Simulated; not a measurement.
# Mo2N2Br2, HSE06: a self-consistent calculation at fixed positions

Program: an electronic-structure code (development build), plane waves with its own PAW datasets. The cell is a known structure type with other elements put in, then strained and with its atoms displaced. It was generated, and needn't be a real material.

## Input

Lengths are in Å, energies in eV and positions fractional. Keys for the starting density, mixing and convergence are left out.

```yaml
crystal:
  lattice:
    - [4.009305, -0.009821, -0.004064]
    - [-0.008375, 3.407685, -0.007276]
    - [-0.008623, -0.018101, 8.516287]
  atoms:
    - { symbol: Mo, position: [0.030564, 0.507873, 0.089695], spin: 2.0 }
    - { symbol: Mo, position: [0.443235, 0.963668, 0.89974], spin: 2.0 }
    - { symbol: "N", position: [0.035065, 0.013797, 0.959678] }
    - { symbol: "N", position: [0.506045, 0.476587, 0.047097] }
    - { symbol: Br, position: [0.023359, 0.964405, 0.333983] }
    - { symbol: Br, position: [0.48004, 0.512154, 0.665882] }
kpoints:
  mp_grid: { grid: [5, 5, 2], shift: [0, 0, 0] }
magnetization:
  spin_polarized: true
scf:
  occupations: { method: methfessel_paxton, width: 0.1648 }
hamiltonian:
  pseudopotentials: { kind: paw }
  xc: hse06
basis:
  ecutwfc: 420
```

## Result

- Free energy: -16254.5449 eV per cell, -2709.0908 eV per atom (its zero depends on the PAW datasets)
- Energy extrapolated to zero smearing: -16254.5450 eV per cell
- Valence electrons: 52
- k-points at the start of the run: 26
- Spin: collinear
- Total spin moment of the cell: about 2.0 μB

Electrons near each atom are the smooth valence density's integral over a sphere (radii in Å: Mo 1.40, N 1.02, Br 1.40). The spheres may overlap, only waves up to 11 Å⁻¹ are summed, and the values aren't ionic charges. The spin moments are the program's own, from other spheres that don't overlap.

| Atom | Electrons | Spin moment, μB |
|---|---|---|
| Mo 1 | 13.05 | 0.38 |
| Mo 2 | 13.30 | 0.57 |
| N 3 | 5.31 | -0.08 |
| N 4 | 5.05 | -0.04 |
| Br 5 | 6.12 | 0.02 |
| Br 6 | 6.16 | 0.03 |

Long-wave Fourier components of the smooth valence density, as its integral over the cell times exp(-iG·r), in electrons:

| h k l | d, Å | Re | Im |
|---|---|---|---|
| 0 0 1 | 8.516 | 23.9 | 0.46 |
| 0 0 2 | 4.258 | 10.0 | 0.23 |
| 1 0 0 | 4.009 | 0.31 | -7.18 |
| 1 0 -1 | 3.630 | -0.56 | 9.79 |
| 1 0 1 | 3.624 | 1.74 | -18.2 |
| 0 1 0 | 3.408 | -0.32 | 2.57 |
| 0 1 -1 | 3.168 | 0.16 | -4.81 |
| 0 1 1 | 3.159 | -0.95 | 5.91 |
| 1 0 -2 | 2.922 | -0.60 | 3.53 |
| 1 0 2 | 2.916 | 2.82 | -6.67 |
| 0 0 3 | 2.839 | 6.67 | -0.53 |
| 0 1 -2 | 2.666 | 0.88 | -19.5 |
| 0 1 2 | 2.655 | -2.26 | 18.8 |
| 1 -1 0 | 2.603 | -2.99 | -1.23 |

This state isn't known to be the ground state.
